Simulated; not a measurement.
# CaSr2O6Co, r2SCAN: a self-consistent calculation at fixed positions

Program: an electronic-structure code (development build), plane waves with its own PAW datasets. The cell is a known structure type with other elements put in, at an estimated volume. It was generated, and needn't be a real material.

## Input

Lengths are in Å, energies in eV and positions fractional. Keys for the starting density, mixing and convergence are left out.

```yaml
crystal:
  lattice:
    - [0.0, 3.992199, 3.992199]
    - [3.992199, 0.0, 3.992199]
    - [3.992199, 3.992199, 0.0]
  atoms:
    - { symbol: Ca, position: [0.0, 0.0, 0.0] }
    - { symbol: Sr, position: [0.25, 0.25, 0.25] }
    - { symbol: Sr, position: [0.75, 0.75, 0.75] }
    - { symbol: O, position: [0.75, 0.25, 0.25] }
    - { symbol: O, position: [0.25, 0.75, 0.25] }
    - { symbol: O, position: [0.25, 0.75, 0.75] }
    - { symbol: O, position: [0.75, 0.25, 0.75] }
    - { symbol: O, position: [0.25, 0.25, 0.75] }
    - { symbol: O, position: [0.75, 0.75, 0.25] }
    - { symbol: Co, position: [0.5, 0.5, 0.5] }
kpoints:
  mp_grid: { grid: [4, 4, 4], shift: [0.0, 0.0, 0.0] }
magnetization:
  spin_polarized: false
scf:
  occupations: { method: gaussian, width: 0.0503 }
  lower_state_search: "off"
hamiltonian:
  pseudopotentials: { kind: paw }
  xc: r2scan
basis:
  ecutwfc: 500
```

## Result

- Free energy: -17477.1573 eV per cell, -1747.7157 eV per atom (its zero depends on the PAW datasets)
- Energy extrapolated to zero smearing: -17477.1414 eV per cell
- Valence electrons: 83
- k-points at the start of the run: 8
- Spin: not polarised

Electrons near each atom are the smooth valence density's integral over a sphere (radii in Å: Ca 1.40, Sr 1.40, O 0.95, Co 1.39). The spheres may overlap, only waves up to 11 Å⁻¹ are summed, and the values aren't ionic charges.

| Atom | Electrons |
|---|---|
| Ca 1 | 9.92 |
| Sr 2 | 7.98 |
| Sr 3 | 7.98 |
| O 4 | 5.61 |
| O 5 | 5.61 |
| O 6 | 5.61 |
| O 7 | 5.61 |
| O 8 | 5.61 |
| O 9 | 5.61 |
| Co 10 | 17.05 |

Long-wave Fourier components of the smooth valence density, as its integral over the cell times exp(-iG·r), in electrons:

| h k l | d, Å | Re | Im |
|---|---|---|---|
| 0 0 1 | 4.610 | -6.91 | 0.00 |
| 0 1 0 | 4.610 | -6.91 | 0.00 |
| 1 0 0 | 4.610 | -6.91 | 0.00 |
| 1 1 1 | 4.610 | -6.91 | 0.00 |
| 0 1 1 | 3.992 | 19.0 | 0.00 |
| 1 0 1 | 3.992 | 19.0 | 0.00 |
| 1 1 0 | 3.992 | 19.0 | 0.00 |
| 1 1 2 | 2.823 | 17.3 | 0.00 |
| 1 2 1 | 2.823 | 17.3 | 0.00 |
| 1 -1 0 | 2.823 | 17.3 | 0.00 |
| 2 1 1 | 2.823 | 17.3 | 0.00 |
| 0 1 -1 | 2.823 | 17.3 | 0.00 |
| 1 0 -1 | 2.823 | 17.3 | 0.00 |
| 1 1 -1 | 2.407 | -6.27 | 0.00 |

This state isn't known to be the ground state.
